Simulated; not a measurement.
# VWO6Sr2, PBEsol: a self-consistent calculation at fixed positions

Program: an electronic-structure code (development build), plane waves with its own PAW datasets. The cell is a known structure type with other elements put in, at an estimated volume. It was generated, and needn't be a real material.

## Input

Lengths are in Å, energies in eV and positions fractional. Keys for the starting density, mixing and convergence are left out.

```yaml
crystal:
  lattice:
    - [0.0, 3.93419177, 3.93419177]
    - [3.93419177, 0.0, 3.93419177]
    - [3.93419177, 3.93419177, 0.0]
  atoms:
    - { symbol: V, position: [0.5, 0.5, 0.5] }
    - { symbol: W, position: [0.0, 0.0, 0.0] }
    - { symbol: O, position: [0.725, 0.275, 0.275] }
    - { symbol: O, position: [0.275, 0.725, 0.275] }
    - { symbol: O, position: [0.275, 0.725, 0.725] }
    - { symbol: O, position: [0.725, 0.275, 0.725] }
    - { symbol: O, position: [0.275, 0.275, 0.725] }
    - { symbol: O, position: [0.725, 0.725, 0.275] }
    - { symbol: Sr, position: [0.25, 0.25, 0.25] }
    - { symbol: Sr, position: [0.75, 0.75, 0.75] }
kpoints:
  mp_grid: { grid: [4, 4, 4], shift: [0.0, 0.0, 0.0] }
magnetization:
  spin_polarized: false
scf:
  occupations: { method: fermi_dirac }
  lower_state_search: "off"
hamiltonian:
  pseudopotentials: { kind: paw }
  xc: pbesol
basis:
  ecutwfc: 420
```

## Result

- Free energy: -23499.7951 eV per cell, -2349.9795 eV per atom (its zero depends on the PAW datasets)
- Energy extrapolated to zero smearing: -23499.7321 eV per cell
- Valence electrons: 83
- k-points at the start of the run: 8
- Spin: not polarised

Electrons near each atom are the smooth valence density's integral over a sphere (radii in Å: V 1.40, W 1.40, O 0.95, Sr 1.40). The spheres may overlap, only waves up to 11 Å⁻¹ are summed, and the values aren't ionic charges.

| Atom | Electrons |
|---|---|
| V 1 | 15.54 |
| W 2 | 12.35 |
| O 3 | 5.74 |
| O 4 | 5.74 |
| O 5 | 5.74 |
| O 6 | 5.74 |
| O 7 | 5.74 |
| O 8 | 5.74 |
| Sr 9 | 8.05 |
| Sr 10 | 8.05 |

Long-wave Fourier components of the smooth valence density, as its integral over the cell times exp(-iG·r), in electrons:

| h k l | d, Å | Re | Im |
|---|---|---|---|
| 0 0 1 | 4.543 | -5.17 | 0.00 |
| 0 1 0 | 4.543 | -5.17 | 0.00 |
| 1 0 0 | 4.543 | -5.17 | 0.00 |
| 1 1 1 | 4.543 | -5.17 | 0.00 |
| 0 1 1 | 3.934 | 17.5 | 0.00 |
| 1 0 1 | 3.934 | 17.5 | 0.00 |
| 1 1 0 | 3.934 | 17.5 | 0.00 |
| 0 1 -1 | 2.782 | 15.1 | 0.00 |
| 1 0 -1 | 2.782 | 15.1 | 0.00 |
| 1 1 2 | 2.782 | 15.1 | 0.00 |
| 1 2 1 | 2.782 | 15.1 | 0.00 |
| 1 -1 0 | 2.782 | 15.1 | 0.00 |
| 2 1 1 | 2.782 | 15.1 | 0.00 |
| 0 1 2 | 2.372 | -0.40 | 0.00 |

This state isn't known to be the ground state.
